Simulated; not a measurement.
# F6PtMn, r2SCAN +U: a self-consistent calculation at fixed positions

Program: an electronic-structure code (development build), plane waves with its own PAW datasets. The cell matches entry 1536610 of the Crystallography Open Database, at 1.012 times its volume per atom.

## Input

Lengths are in Å, energies in eV and positions fractional. Keys for the starting density, mixing and convergence are left out.

```yaml
crystal:
  lattice:
    - [5.1106, 0.0, 0.0]
    - [-2.5553, 4.42591, 0.0]
    - [0.0, -2.950604, 4.762527]
  atoms:
    - { symbol: F, position: [0.239, 0.888, 0.76] }
    - { symbol: F, position: [0.872, 0.111, 0.76] }
    - { symbol: F, position: [0.649, 0.521, 0.76] }
    - { symbol: F, position: [0.761, 0.112, 0.24] }
    - { symbol: F, position: [0.128, 0.889, 0.24] }
    - { symbol: F, position: [0.351, 0.479, 0.24] }
    - { symbol: Pt, position: [0.0, 0.0, 0.0] }
    - { symbol: Mn, position: [0.5, 0.0, 0.5] }
kpoints:
  mp_grid: { grid: [4, 5, 4], shift: [0.5, 0.5, 0.0] }
magnetization:
  spin_polarized: false
scf:
  occupations: { method: fermi_dirac }
  lower_state_search: "off"
hamiltonian:
  pseudopotentials: { kind: paw }
  xc: r2scan
  hubbard:
    projectors: all-electron-ortho-atomic
    sites: [{ species: Mn, l: d, u_eff: 2.43 }]
basis:
  ecutwfc: 500
```

## Result

- Free energy: -21293.3783 eV per cell, -2661.6723 eV per atom (its zero depends on the PAW datasets)
- Energy extrapolated to zero smearing: -21293.3097 eV per cell
- Valence electrons: 75
- k-points at the start of the run: 40
- Spin: not polarised

Electrons near each atom are the smooth valence density's integral over a sphere (radii in Å: F 0.96, Pt 1.40, Mn 1.40). The spheres may overlap, only waves up to 11 Å⁻¹ are summed, and the values aren't ionic charges.

| Atom | Electrons |
|---|---|
| F 1 | 6.77 |
| F 2 | 6.77 |
| F 3 | 6.77 |
| F 4 | 6.77 |
| F 5 | 6.77 |
| F 6 | 6.77 |
| Pt 7 | 17.85 |
| Mn 8 | 14.31 |

Eigenvalues of the Hubbard occupation matrices (for one spin):

- Mn 8 3d: 0.09 0.09 0.54 0.98 0.98

Long-wave Fourier components of the smooth valence density, as its integral over the cell times exp(-iG·r), in electrons:

| h k l | d, Å | Re | Im |
|---|---|---|---|
| 0 0 1 | 4.763 | 4.01 | 0.00 |
| 1 0 0 | 4.228 | 3.43 | 0.00 |
| 1 -1 0 | 4.228 | 3.43 | 0.00 |
| 0 1 -1 | 4.228 | 3.43 | 0.00 |
| 1 0 -1 | 3.762 | 30.3 | 0.00 |
| 1 -1 1 | 3.762 | 30.3 | 0.00 |
| 0 1 0 | 3.762 | 30.3 | 0.00 |
| 0 1 -2 | 2.780 | 14.3 | 0.00 |
| 1 0 1 | 2.780 | 14.3 | 0.00 |
| 1 -1 -1 | 2.780 | 14.3 | 0.00 |
| 1 1 -1 | 2.555 | 5.00 | 0.00 |
| 1 -2 1 | 2.555 | 5.00 | 0.00 |
| 2 -1 0 | 2.555 | 5.00 | 0.00 |
| 0 1 1 | 2.401 | -1.48 | 0.00 |

This state isn't known to be the ground state.
